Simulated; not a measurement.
# AuGa, PBE with spin-orbit coupling: a self-consistent calculation at fixed positions

Program: an electronic-structure code (development build), plane waves with its own PAW datasets. The cell is a known structure type with other elements put in, at an estimated volume. It was generated, and needn't be a real material.

## Input

Lengths are in Å, energies in eV and positions fractional. Keys for the starting density, mixing and convergence are left out.

```yaml
crystal:
  lattice:
    - [0.0, 2.671089, 2.671089]
    - [2.671089, 0.0, 2.671089]
    - [2.671089, 2.671089, 0.0]
  atoms:
    - { symbol: Au, position: [0.0, 0.0, 0.0] }
    - { symbol: Ga, position: [0.5, 0.5, 0.5] }
kpoints:
  mp_grid: { grid: [6, 6, 6], shift: [0.0, 0.0, 0.0] }
magnetization:
  noncollinear: true
  spin_orbit: true
scf:
  occupations: { method: gaussian, width: 0.0397 }
hamiltonian:
  pseudopotentials: { kind: paw_fr }
  xc: pbe
basis:
  ecutwfc: 420
```

## Result

- Free energy: -16970.1641 eV per cell, -8485.0820 eV per atom (its zero depends on the PAW datasets)
- Energy extrapolated to zero smearing: -16970.1633 eV per cell
- Valence electrons: 32
- k-points at the start of the run: 16
- Spin: spinor wavefunctions, with every site's spin moment under 0.01 μB

Electrons near each atom are the smooth valence density's integral over a sphere (radii in Å: Au 1.40, Ga 1.40). The spheres may overlap, only waves up to 11 Å⁻¹ are summed, and the values aren't ionic charges.

| Atom | Electrons |
|---|---|
| Au 1 | 17.93 |
| Ga 2 | 12.05 |

Long-wave Fourier components of the smooth valence density, as the integral over the cell of the density times exp(-iG·r), in electrons:

| h k l | d, Å | Re | Im |
|---|---|---|---|
| 0 0 1 | 3.084 | 2.80 | 0.00 |
| 0 1 0 | 3.084 | 2.80 | 0.00 |
| 1 0 0 | 3.084 | 2.80 | 0.00 |
| 1 1 1 | 3.084 | 2.80 | 0.00 |
| 0 1 1 | 2.671 | 18.8 | 0.00 |
| 1 0 1 | 2.671 | 18.8 | 0.00 |
| 1 1 0 | 2.671 | 18.8 | 0.00 |
| 0 1 -1 | 1.889 | 13.0 | 0.00 |
| 1 0 -1 | 1.889 | 13.0 | 0.00 |
| 1 1 2 | 1.889 | 13.0 | 0.00 |
| 1 2 1 | 1.889 | 13.0 | 0.00 |
| 1 -1 0 | 1.889 | 13.0 | 0.00 |
| 2 1 1 | 1.889 | 13.0 | 0.00 |
| 0 1 2 | 1.611 | -1.27 | 0.00 |

This state isn't known to be the ground state.
